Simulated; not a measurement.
# Be4Sr2Te4, r2SCAN: a self-consistent calculation at fixed positions

Program: an electronic-structure code (development build), plane waves with its own PAW datasets. The cell is a known structure type with other elements put in, at an estimated volume. It was generated, and needn't be a real material.

## Input

Lengths are in Å, energies in eV and positions fractional. Keys for the starting density, mixing and convergence are left out.

```yaml
crystal:
  lattice:
    - [-3.4034, 3.4034, 4.571869]
    - [3.4034, -3.4034, 4.571869]
    - [3.4034, 3.4034, -4.571869]
  atoms:
    - { symbol: Be, position: [0.872, 0.372, 0.244] }
    - { symbol: Be, position: [0.372, 0.128, 0.5] }
    - { symbol: Be, position: [0.128, 0.628, 0.756] }
    - { symbol: Be, position: [0.628, 0.872, 0.5] }
    - { symbol: Sr, position: [0.25, 0.25, 0.0] }
    - { symbol: Sr, position: [0.75, 0.75, 0.0] }
    - { symbol: Te, position: [0.333, 0.833, 0.166] }
    - { symbol: Te, position: [0.833, 0.667, 0.5] }
    - { symbol: Te, position: [0.667, 0.167, 0.834] }
    - { symbol: Te, position: [0.167, 0.333, 0.5] }
kpoints:
  mp_grid: { grid: [4, 4, 4], shift: [0.0, 0.0, 0.0] }
magnetization:
  spin_polarized: false
scf:
  occupations: { method: tetrahedron }
  lower_state_search: "off"
hamiltonian:
  pseudopotentials: { kind: paw }
  xc: r2scan
basis:
  ecutwfc: 500
```

## Result

- Free energy: -35455.9435 eV per cell, -3545.5943 eV per atom (its zero depends on the PAW datasets)
- Valence electrons: 92
- k-points at the start of the run: 13
- Spin: not polarised

Electrons near each atom are the smooth valence density's integral over a sphere (radii in Å: Be 1.31, Sr 1.40, Te 1.40). The spheres may overlap, only waves up to 11 Å⁻¹ are summed, and the values aren't ionic charges.

| Atom | Electrons |
|---|---|
| Be 1 | 3.35 |
| Be 2 | 3.35 |
| Be 3 | 3.35 |
| Be 4 | 3.35 |
| Sr 5 | 8.06 |
| Sr 6 | 8.06 |
| Te 7 | 14.77 |
| Te 8 | 14.77 |
| Te 9 | 14.77 |
| Te 10 | 14.77 |

Long-wave Fourier components of the smooth valence density, as its integral over the cell times exp(-iG·r), in electrons:

| h k l | d, Å | Re | Im |
|---|---|---|---|
| 0 0 1 | 4.813 | -1.37 | 0.00 |
| 1 -1 0 | 4.813 | -1.37 | 0.00 |
| 1 1 -1 | 4.572 | 40.9 | 0.00 |
| 1 -1 1 | 3.403 | -10.7 | 0.00 |
| 1 -1 -1 | 3.403 | -10.7 | 0.00 |
| 0 2 -1 | 3.315 | -21.9 | 0.00 |
| 1 1 0 | 3.315 | -21.9 | 0.00 |
| 1 1 -2 | 3.315 | -21.9 | 0.00 |
| 2 0 -1 | 3.315 | -21.9 | 0.00 |
| 0 1 1 | 2.888 | 25.5 | 0.00 |
| 0 1 -2 | 2.888 | -25.5 | 0.00 |
| 1 0 1 | 2.888 | -25.5 | 0.00 |
| 1 0 -2 | 2.888 | 25.5 | 0.00 |
| 1 -2 0 | 2.888 | -25.5 | 0.00 |

This state isn't known to be the ground state.
